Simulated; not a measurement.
# Pb2GeCl6, PBE: a self-consistent calculation at fixed positions

Program: an electronic-structure code (development build), plane waves with its own PAW datasets. The cell is a known structure type with other elements put in, at an estimated volume. It was generated, and needn't be a real material.

## Input

Lengths are in Å, energies in eV and positions fractional. Keys for the starting density, mixing and convergence are left out.

```yaml
crystal:
  lattice:
    - [0.0, 4.910138, 4.910138]
    - [4.910138, 0.0, 4.910138]
    - [4.910138, 4.910138, 0.0]
  atoms:
    - { symbol: Pb, position: [0.25, 0.25, 0.25] }
    - { symbol: Pb, position: [0.75, 0.75, 0.75] }
    - { symbol: Ge, position: [0.0, 0.0, 0.0] }
    - { symbol: Cl, position: [0.77, 0.23, 0.23] }
    - { symbol: Cl, position: [0.23, 0.77, 0.23] }
    - { symbol: Cl, position: [0.23, 0.77, 0.77] }
    - { symbol: Cl, position: [0.77, 0.23, 0.77] }
    - { symbol: Cl, position: [0.23, 0.23, 0.77] }
    - { symbol: Cl, position: [0.77, 0.77, 0.23] }
kpoints:
  mp_grid: { grid: [3, 3, 3], shift: [0.0, 0.0, 0.0] }
magnetization:
  spin_polarized: false
scf:
  occupations: { method: fermi_dirac }
  lower_state_search: "off"
hamiltonian:
  pseudopotentials: { kind: paw }
  xc: pbe
basis:
  ecutwfc: 420
```

## Result

- Free energy: -34589.6970 eV per cell, -3843.2997 eV per atom (its zero depends on the PAW datasets)
- Energy extrapolated to zero smearing: -34589.6060 eV per cell
- Valence electrons: 84
- k-points at the start of the run: 4
- Spin: not polarised

Electrons near each atom are the smooth valence density's integral over a sphere (radii in Å: Pb 1.40, Ge 1.40, Cl 1.28). The spheres may overlap, only waves up to 11 Å⁻¹ are summed, and the values aren't ionic charges.

| Atom | Electrons |
|---|---|
| Pb 1 | 11.68 |
| Pb 2 | 11.68 |
| Ge 3 | 13.49 |
| Cl 4 | 6.24 |
| Cl 5 | 6.24 |
| Cl 6 | 6.24 |
| Cl 7 | 6.24 |
| Cl 8 | 6.24 |
| Cl 9 | 6.24 |

Long-wave Fourier components of the smooth valence density, as its integral over the cell times exp(-iG·r), in electrons:

| h k l | d, Å | Re | Im |
|---|---|---|---|
| 0 0 1 | 5.670 | 16.5 | 0.00 |
| 0 1 0 | 5.670 | 16.5 | 0.00 |
| 1 0 0 | 5.670 | 16.5 | 0.00 |
| 1 1 1 | 5.670 | 16.5 | 0.00 |
| 0 1 1 | 4.910 | 1.92 | 0.00 |
| 1 0 1 | 4.910 | 1.92 | 0.00 |
| 1 1 0 | 4.910 | 1.92 | 0.00 |
| 0 1 -1 | 3.472 | 19.2 | 0.00 |
| 1 0 -1 | 3.472 | 19.2 | 0.00 |
| 1 1 2 | 3.472 | 19.2 | 0.00 |
| 1 -1 0 | 3.472 | 19.2 | 0.00 |
| 1 2 1 | 3.472 | 19.2 | 0.00 |
| 2 1 1 | 3.472 | 19.2 | 0.00 |
| 0 1 2 | 2.961 | 8.62 | 0.00 |

This state isn't known to be the ground state.
